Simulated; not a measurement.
# CH3, r2SCAN: a self-consistent calculation at fixed positions

Program: an electronic-structure code (development build), plane waves with its own PAW datasets. The system is an isolated atom, molecule or cluster in a periodic box.

## Input

Lengths are in Å, energies in eV and positions fractional. Keys for the starting density, mixing and convergence are left out.

```yaml
crystal:
  lattice:
    - [10.682834, 0.0, 0.0]
    - [0.0, 10.551906, 0.0]
    - [0.0, 0.0, 10.091043]
  atoms:
    - { symbol: C, position: [0.502892099, 0.488856889, 0.480632403], spin: 1.0 }
    - { symbol: H, position: [0.479567685, 0.440606727, 0.564272977], spin: 0.0 }
    - { symbol: H, position: [0.422932576, 0.53843866, 0.435727023], spin: 0.0 }
    - { symbol: H, position: [0.577067424, 0.559393273, 0.498714302], spin: 0.0 }
kpoints:
  mp_grid: { grid: [1, 1, 1], shift: [0.0, 0.0, 0.0] }
magnetization:
  spin_polarized: true
scf:
  occupations: { method: gaussian, width: 0.046 }
hamiltonian:
  pseudopotentials: { kind: paw }
  xc: r2scan
basis:
  ecutwfc: 500
```

## Result

- Free energy: -298.0536 eV per cell, -74.5134 eV per atom (its zero depends on the PAW datasets)
- Energy extrapolated to zero smearing: -298.0536 eV per cell
- Valence electrons: 7
- k-points at the start of the run: 1
- Spin: collinear
- Total spin moment of the cell: about 1.0 μB

Electrons near each atom are the smooth valence density's integral over a sphere (radii in Å: C 1.06, H 0.66). The spheres may overlap, only waves up to 11 Å⁻¹ are summed, and the values aren't ionic charges. The spin moments are the program's own, from other spheres that don't overlap.

| Atom | Electrons | Spin moment, μB |
|---|---|---|
| C 1 | 4.25 | 0.16 |
| H 2 | 0.97 | 0.00 |
| H 3 | 0.86 | 0.00 |
| H 4 | 0.86 | 0.00 |

Long-wave Fourier components of the smooth valence density, as its integral over the cell times exp(-iG·r), in electrons:

| h k l | d, Å | Re | Im |
|---|---|---|---|
| 1 0 0 | 10.683 | -6.50 | -0.03 |
| 0 1 0 | 10.552 | -6.55 | -0.08 |
| 0 0 1 | 10.091 | -6.50 | -0.51 |
| 1 1 0 | 7.507 | 6.01 | 0.16 |
| 1 -1 0 | 7.507 | 6.17 | -0.08 |
| 1 0 1 | 7.336 | 5.95 | 0.45 |
| 1 0 -1 | 7.336 | 6.15 | -0.45 |
| 0 1 1 | 7.293 | 6.25 | 0.55 |
| 0 1 -1 | 7.293 | 5.94 | -0.44 |
| 1 1 1 | 6.023 | -5.64 | -0.59 |
| 1 1 -1 | 6.023 | -5.54 | 0.37 |
| 1 -1 1 | 6.023 | -5.51 | -0.30 |
| 1 -1 -1 | 6.023 | -5.99 | 0.48 |
| 2 0 0 | 5.341 | 5.22 | 0.07 |

This state isn't known to be the ground state.
